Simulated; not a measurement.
# Rb2TeCl6Si2CeOs2, a composed functional +U: a self-consistent calculation at fixed positions

Program: an electronic-structure code (development build), plane waves with its own PAW datasets. The cell is a stack of two films. It was generated, and needn't be a real material.

## Input

Lengths are in Å, energies in eV and positions fractional. Keys for the starting density, mixing and convergence are left out.

```yaml
crystal:
  lattice:
    - [6.351809, 0.105156, -0.110231]
    - [3.267881, 5.724876, 0.088856]
    - [-0.173172, 0.258586, 10.029037]
  atoms:
    - { symbol: Rb, position: [0.576107, 0.657371, 0.547] }
    - { symbol: Rb, position: [0.90488, 0.9807, 0.182856] }
    - { symbol: Te, position: [0.247209, 0.315178, 0.366193] }
    - { symbol: Cl, position: [0.552008, 0.155273, 0.541585] }
    - { symbol: Cl, position: [0.400719, 0.478084, 0.185863] }
    - { symbol: Cl, position: [0.926523, 0.469499, 0.187315] }
    - { symbol: Cl, position: [0.081119, 0.159516, 0.536102] }
    - { symbol: Cl, position: [0.073383, 0.637889, 0.53194] }
    - { symbol: Cl, position: [0.410834, 0.99212, 0.187506] }
    - { symbol: Si, position: [0.338098, 0.34078, 0.811385] }
    - { symbol: Si, position: [0.57445, 0.844711, 0.815147] }
    - { symbol: Ce, position: [0.97371, 0.092492, 0.807456] }
    - { symbol: Os, position: [0.456499, 0.591762, 0.923194] }
    - { symbol: Os, position: [0.960016, 0.584775, 0.914278] }
kpoints:
  mp_grid: { grid: [4, 3, 2], shift: [0.5, 0.5, 0.0] }
magnetization:
  spin_polarized: false
scf:
  occupations: { method: fermi_dirac }
hamiltonian:
  pseudopotentials: { kind: paw }
  xc:
    exchange: { pbe: { weight: 1.0, kappa: 0.846, mu: 0.127 } }
    correlation: lyp
  hubbard:
    projectors: all-electron-ortho-atomic
    sites: [{ species: Ce, l: f, u_eff: 6.64 }]
basis:
  ecutwfc: 420
```

## Result

- Free energy: -49847.4411 eV per cell, -3560.5315 eV per atom (its zero depends on the PAW datasets)
- Energy extrapolated to zero smearing: -49847.2705 eV per cell
- Valence electrons: 128
- k-points at the start of the run: 12
- Spin: not polarised

Electrons near each atom are the smooth valence density's integral over a sphere (radii in Å: Rb 1.40, Te 1.40, Cl 1.28, Si 1.40, Ce 1.40, Os 1.40). The spheres may overlap, only waves up to 11 Å⁻¹ are summed, and the values aren't ionic charges.

| Atom | Electrons |
|---|---|
| Rb 1 | 7.49 |
| Rb 2 | 7.47 |
| Te 3 | 14.11 |
| Cl 4 | 6.31 |
| Cl 5 | 6.22 |
| Cl 6 | 6.24 |
| Cl 7 | 6.30 |
| Cl 8 | 6.23 |
| Cl 9 | 6.19 |
| Si 10 | 3.27 |
| Si 11 | 3.46 |
| Ce 12 | 9.19 |
| Os 13 | 14.61 |
| Os 14 | 14.66 |

Eigenvalues of the Hubbard occupation matrices (for one spin):

- Ce 12 4f: 0.00 0.00 0.00 0.00 0.01 0.01 0.58

Long-wave Fourier components of the smooth valence density, as its integral over the cell times exp(-iG·r), in electrons:

| h k l | d, Å | Re | Im |
|---|---|---|---|
| 0 0 1 | 10.014 | 6.97 | 1.45 |
| 0 1 0 | 5.664 | -20.9 | -2.78 |
| 1 1 0 | 5.619 | -9.85 | 2.61 |
| 1 0 0 | 5.458 | 4.74 | -13.4 |
| 0 1 1 | 5.044 | -23.9 | 15.4 |
| 0 0 2 | 5.007 | 6.52 | 16.1 |
| 1 1 -1 | 4.913 | 3.50 | -13.9 |
| 1 0 -1 | 4.909 | 12.4 | 5.90 |
| 1 1 1 | 4.888 | 18.7 | 9.08 |
| 0 1 -1 | 4.824 | 0.36 | 19.2 |
| 1 0 1 | 4.684 | -7.37 | 11.1 |
| 0 1 2 | 3.852 | -12.4 | -7.02 |
| 1 0 -2 | 3.797 | -15.7 | -3.72 |
| 1 1 -2 | 3.749 | 1.20 | 7.32 |

This state isn't known to be the ground state.
